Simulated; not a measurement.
# Al2F2O8, r2SCAN: a self-consistent calculation at fixed positions

Program: an electronic-structure code (development build), plane waves with its own PAW datasets. The cell is a known structure type with other elements put in, at an estimated volume, with no exact symmetry. It was generated, and needn't be a real material.

## Input

Lengths are in Å, energies in eV and positions fractional. Keys for the starting density, mixing and convergence are left out.

```yaml
crystal:
  lattice:
    - [4.75461459, -0.01228235, 0.03534948]
    - [-2.35858455, 4.305649, 0.05068029]
    - [0.05776185, 0.12821238, 8.15386288]
  atoms:
    - { symbol: Al, position: [0.353395, 0.633276, 0.062705] }
    - { symbol: Al, position: [0.630595, 0.353371, 0.566256] }
    - { symbol: F, position: [0.322316, 0.704686, 0.439449] }
    - { symbol: F, position: [0.679004, 0.286104, 0.934823] }
    - { symbol: O, position: [0.339658, 0.670576, 0.259927] }
    - { symbol: O, position: [0.668625, 0.328632, 0.764046] }
    - { symbol: O, position: [0.53401, 0.970264, 0.974712] }
    - { symbol: O, position: [0.455012, 0.016734, 0.477413] }
    - { symbol: O, position: [0.999048, 0.448476, 0.988946] }
    - { symbol: O, position: [0.986171, 0.549536, 0.484636] }
    - { symbol: O, position: [0.532577, 0.435376, 0.027391] }
    - { symbol: O, position: [0.465961, 0.553816, 0.525462] }
kpoints:
  mp_grid: { grid: [4, 4, 3], shift: [0.0, 0.0, 0.0] }
magnetization:
  spin_polarized: false
scf:
  occupations: { method: cold, width: 0.2863 }
  lower_state_search: "off"
hamiltonian:
  pseudopotentials: { kind: paw }
  xc: r2scan
total_charge: 2
basis:
  ecutwfc: 500
```

## Result

- Free energy: -7200.2514 eV per cell, -600.0210 eV per atom (its zero depends on the PAW datasets)
- Energy extrapolated to zero smearing: -7200.2752 eV per cell
- Valence electrons: 66
- k-points at the start of the run: 26
- Spin: not polarised

Electrons near each atom are the smooth valence density's integral over a sphere (radii in Å: Al 1.40, F 0.96, O 0.95). The spheres may overlap, only waves up to 11 Å⁻¹ are summed, and the values aren't ionic charges.

| Atom | Electrons |
|---|---|
| Al 1 | 6.07 |
| Al 2 | 6.03 |
| F 3 | 7.06 |
| F 4 | 7.13 |
| O 5 | 5.66 |
| O 6 | 5.76 |
| O 7 | 5.80 |
| O 8 | 5.77 |
| O 9 | 5.74 |
| O 10 | 5.71 |
| O 11 | 5.71 |
| O 12 | 5.80 |

Long-wave Fourier components of the smooth valence density, as its integral over the cell times exp(-iG·r), in electrons:

| h k l | d, Å | Re | Im |
|---|---|---|---|
| 0 0 1 | 8.150 | 0.08 | 0.03 |
| 0 1 0 | 4.298 | -18.2 | -0.07 |
| 1 0 0 | 4.163 | -20.8 | 0.18 |
| 1 -1 0 | 4.158 | -24.3 | -0.14 |
| 0 0 2 | 4.075 | 28.0 | 9.19 |
| 0 1 1 | 3.852 | 12.8 | -13.8 |
| 0 1 -1 | 3.753 | -12.1 | -14.3 |
| 1 0 1 | 3.750 | -12.5 | 12.2 |
| 1 -1 -1 | 3.708 | -10.3 | -3.24 |
| 1 -1 1 | 3.700 | 9.24 | -4.05 |
| 1 0 -1 | 3.666 | 12.4 | 12.1 |
| 0 1 2 | 3.005 | -5.45 | 2.08 |
| 1 0 2 | 2.954 | -6.63 | -1.66 |
| 1 -1 -2 | 2.914 | -9.33 | 11.2 |

This state isn't known to be the ground state.
